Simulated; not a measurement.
# Ca8Ge4, a composed functional: a self-consistent calculation at fixed positions

Program: an electronic-structure code (development build), plane waves with its own PAW datasets. The cell is a known structure type with other elements put in, at an estimated volume. It was generated, and needn't be a real material.

## Input

Lengths are in Å, energies in eV and positions fractional. Keys for the starting density, mixing and convergence are left out.

```yaml
crystal:
  lattice:
    - [7.129107, 0.0, 0.0]
    - [0.0, 5.263584, 0.0]
    - [0.0, 0.0, 9.78966]
  atoms:
    - { symbol: Ca, position: [0.03433, 0.25, 0.70169] }
    - { symbol: Ca, position: [0.46567, 0.75, 0.20169] }
    - { symbol: Ca, position: [0.53433, 0.25, 0.79831] }
    - { symbol: Ca, position: [0.96567, 0.75, 0.29831] }
    - { symbol: Ge, position: [0.22444, 0.25, 0.38657] }
    - { symbol: Ge, position: [0.27556, 0.75, 0.88657] }
    - { symbol: Ge, position: [0.72444, 0.25, 0.11343] }
    - { symbol: Ge, position: [0.77556, 0.75, 0.61343] }
    - { symbol: Ca, position: [0.1739, 0.25, 0.06482] }
    - { symbol: Ca, position: [0.3261, 0.75, 0.56482] }
    - { symbol: Ca, position: [0.6739, 0.25, 0.43518] }
    - { symbol: Ca, position: [0.8261, 0.75, 0.93518] }
kpoints:
  mp_grid: { grid: [3, 4, 2], shift: [0.5, 0.5, 0.5] }
magnetization:
  spin_polarized: false
scf:
  occupations: { method: fermi_dirac, width: 0.0627 }
  lower_state_search: "off"
hamiltonian:
  pseudopotentials: { kind: paw }
  xc: { exchange: r2scan, correlation: pbe }
basis:
  ecutwfc: 500
```

## Result

- Free energy: -31790.4776 eV per cell, -2649.2065 eV per atom (its zero depends on the PAW datasets)
- Energy extrapolated to zero smearing: -31790.4769 eV per cell
- Valence electrons: 136
- k-points at the start of the run: 4
- Spin: not polarised

Electrons near each atom are the smooth valence density's integral over a sphere (radii in Å: Ca 1.40, Ge 1.40). The spheres may overlap, only waves up to 11 Å⁻¹ are summed, and the values aren't ionic charges.

| Atom | Electrons |
|---|---|
| Ca 1 | 8.31 |
| Ca 2 | 8.31 |
| Ca 3 | 8.31 |
| Ca 4 | 8.31 |
| Ge 5 | 12.79 |
| Ge 6 | 12.79 |
| Ge 7 | 12.79 |
| Ge 8 | 12.79 |
| Ca 9 | 8.36 |
| Ca 10 | 8.36 |
| Ca 11 | 8.36 |
| Ca 12 | 8.36 |

Long-wave Fourier components of the smooth valence density, as its integral over the cell times exp(-iG·r), in electrons:

| h k l | d, Å | Re | Im |
|---|---|---|---|
| 1 0 1 | 5.763 | -1.90 | 0.00 |
| 1 0 -1 | 5.763 | -1.90 | 0.00 |
| 0 0 2 | 4.895 | 3.11 | 0.00 |
| 0 1 1 | 4.636 | -14.9 | 0.00 |
| 0 1 -1 | 4.636 | 14.9 | 0.00 |
| 1 0 2 | 4.035 | 23.4 | 0.00 |
| 1 0 -2 | 4.035 | -23.4 | 0.00 |
| 1 1 1 | 3.886 | 13.3 | 0.00 |
| 1 1 -1 | 3.886 | 13.3 | 0.00 |
| 1 -1 1 | 3.886 | -13.3 | 0.00 |
| 1 -1 -1 | 3.886 | -13.3 | 0.00 |
| 2 0 0 | 3.565 | -32.1 | 0.00 |
| 2 0 1 | 3.349 | -6.62 | 0.00 |
| 2 0 -1 | 3.349 | 6.62 | 0.00 |

This state isn't known to be the ground state.
